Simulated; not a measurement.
# GaCr, HSE06: a self-consistent calculation at fixed positions

Program: an electronic-structure code (development build), plane waves with its own PAW datasets. The cell is a known structure type with other elements put in, at an estimated volume. It was generated, and needn't be a real material.

## Input

Lengths are in Å, energies in eV and positions fractional. Keys for the starting density, mixing and convergence are left out.

```yaml
crystal:
  lattice:
    - [2.994139, 0.0, 0.0]
    - [0.0, 2.994139, 0.0]
    - [0.0, 0.0, 2.994139]
  atoms:
    - { symbol: Ga, position: [0.0, 0.0, 0.0] }
    - { symbol: Cr, position: [0.5, 0.5, 0.5], spin: 2.1 }
  symmetry: { detect: false, time_reversal: true }
kpoints:
  mp_grid: { grid: [4, 4, 4], shift: [0, 0, 0] }
magnetization:
  spin_polarized: true
scf:
  occupations: { method: gaussian, width: 0.0125 }
hamiltonian:
  pseudopotentials: { kind: paw }
  xc: hse06
basis:
  ecutwfc: 420
```

## Result

The hybrid ran on the mesh above. Its free energy and density were then corrected to a 6×6×6 mesh, by adding the change that a PBE run showed between the two meshes.

- Free energy: -7159.9604 eV per cell, -3579.9802 eV per atom (its zero depends on the PAW datasets)
- Valence electrons: 27
- k-points at the start of the run: 36
- Spin: collinear
- Total spin moment of the cell: about 3.5 μB

Electrons near each atom are the smooth valence density's integral over a sphere (radii in Å: Ga 1.40, Cr 1.40). The spheres may overlap, only waves up to 11 Å⁻¹ are summed, and the values aren't ionic charges. The spin moments are the program's own, from other spheres that don't overlap.

| Atom | Electrons | Spin moment, μB |
|---|---|---|
| Ga 1 | 12.49 | -0.18 |
| Cr 2 | 13.61 | 3.30 |

Long-wave Fourier components of the smooth valence density, as the integral over the cell of the density times exp(-iG·r), in electrons:

| h k l | d, Å | Re | Im |
|---|---|---|---|
| 0 0 1 | 2.994 | -0.33 | 0.00 |
| 0 1 0 | 2.994 | -0.34 | 0.00 |
| 1 0 0 | 2.994 | -0.32 | 0.00 |
| 0 1 1 | 2.117 | 14.3 | 0.00 |
| 0 1 -1 | 2.117 | 14.3 | 0.00 |
| 1 0 1 | 2.117 | 14.3 | 0.00 |
| 1 0 -1 | 2.117 | 14.3 | 0.00 |
| 1 1 0 | 2.117 | 14.3 | 0.00 |
| 1 -1 0 | 2.117 | 14.3 | 0.00 |
| 1 1 1 | 1.729 | 0.48 | 0.00 |
| 1 1 -1 | 1.729 | 0.48 | 0.00 |
| 1 -1 1 | 1.729 | 0.48 | 0.00 |
| 1 -1 -1 | 1.729 | 0.48 | 0.00 |
| 0 0 2 | 1.497 | 9.90 | 0.00 |

This state isn't known to be the ground state. The atoms' spin moments are those before the correction to the finer mesh.
